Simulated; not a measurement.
# Hg2In4S7, r2SCAN: a self-consistent calculation at fixed positions

Program: an electronic-structure code (development build), plane waves with its own PAW datasets. The cell is a crystal's, with a point defect. It was generated, and needn't be a real material.

## Input

Lengths are in Å, energies in eV and positions fractional. Keys for the starting density, mixing and convergence are left out.

```yaml
crystal:
  lattice:
    - [-0.012429, 5.339869, 5.336601]
    - [5.343107, -0.019985, 5.344157]
    - [5.333287, 5.337605, -0.010166]
  atoms:
    - { symbol: Hg, position: [0.990852, 0.987043, 0.97163] }
    - { symbol: Hg, position: [0.269294, 0.224297, 0.248239] }
    - { symbol: In, position: [0.607477, 0.610192, 0.610842] }
    - { symbol: In, position: [0.112926, 0.608663, 0.616561] }
    - { symbol: In, position: [0.61893, 0.616827, 0.150673] }
    - { symbol: In, position: [0.58818, 0.145934, 0.638748] }
    - { symbol: S, position: [0.386045, 0.394579, 0.409184] }
    - { symbol: S, position: [0.39362, 0.389496, 0.817744] }
    - { symbol: S, position: [0.868878, 0.403974, 0.879353] }
    - { symbol: S, position: [0.862156, 0.362399, 0.360892] }
    - { symbol: S, position: [0.908562, 0.823958, 0.839325] }
    - { symbol: S, position: [0.392601, 0.823005, 0.374824] }
    - { symbol: S, position: [0.887812, 0.863571, 0.414901] }
kpoints:
  mp_grid: { grid: [3, 3, 3], shift: [0.0, 0.5, 0.0] }
magnetization:
  spin_polarized: false
scf:
  occupations: { method: fermi_dirac, width: 0.015 }
  lower_state_search: "off"
hamiltonian:
  pseudopotentials: { kind: paw }
  xc: r2scan
basis:
  ecutwfc: 500
```

## Result

- Free energy: -56445.4216 eV per cell, -4341.9555 eV per atom (its zero depends on the PAW datasets)
- Energy extrapolated to zero smearing: -56445.4209 eV per cell
- Valence electrons: 134
- k-points at the start of the run: 14
- Spin: not polarised

Electrons near each atom are the smooth valence density's integral over a sphere (radii in Å: Hg 1.40, In 1.40, S 1.32). The spheres may overlap, only waves up to 11 Å⁻¹ are summed, and the values aren't ionic charges.

| Atom | Electrons |
|---|---|
| Hg 1 | 18.57 |
| Hg 2 | 18.54 |
| In 3 | 11.50 |
| In 4 | 11.91 |
| In 5 | 11.64 |
| In 6 | 11.62 |
| S 7 | 5.63 |
| S 8 | 5.61 |
| S 9 | 5.38 |
| S 10 | 5.45 |
| S 11 | 5.50 |
| S 12 | 5.58 |
| S 13 | 5.38 |

Long-wave Fourier components of the smooth valence density, as its integral over the cell times exp(-iG·r), in electrons:

| h k l | d, Å | Re | Im |
|---|---|---|---|
| 0 1 0 | 6.188 | -5.52 | -3.42 |
| 1 0 0 | 6.176 | 0.86 | 0.57 |
| 0 0 1 | 6.173 | -6.66 | -0.87 |
| 1 1 1 | 6.157 | -10.5 | 5.52 |
| 1 0 1 | 5.349 | 5.31 | 10.7 |
| 1 1 0 | 5.345 | 2.47 | 6.35 |
| 0 1 1 | 5.344 | 5.95 | -3.61 |
| 1 -1 0 | 3.788 | 32.7 | -8.95 |
| 0 1 -1 | 3.787 | 26.3 | 0.20 |
| 1 0 -1 | 3.780 | 32.4 | -2.79 |
| 1 2 1 | 3.779 | 26.1 | 8.90 |
| 2 1 1 | 3.775 | 32.9 | -1.16 |
| 1 1 2 | 3.773 | 26.1 | 9.93 |
| 1 -1 1 | 3.231 | 22.4 | -19.7 |

This state isn't known to be the ground state.
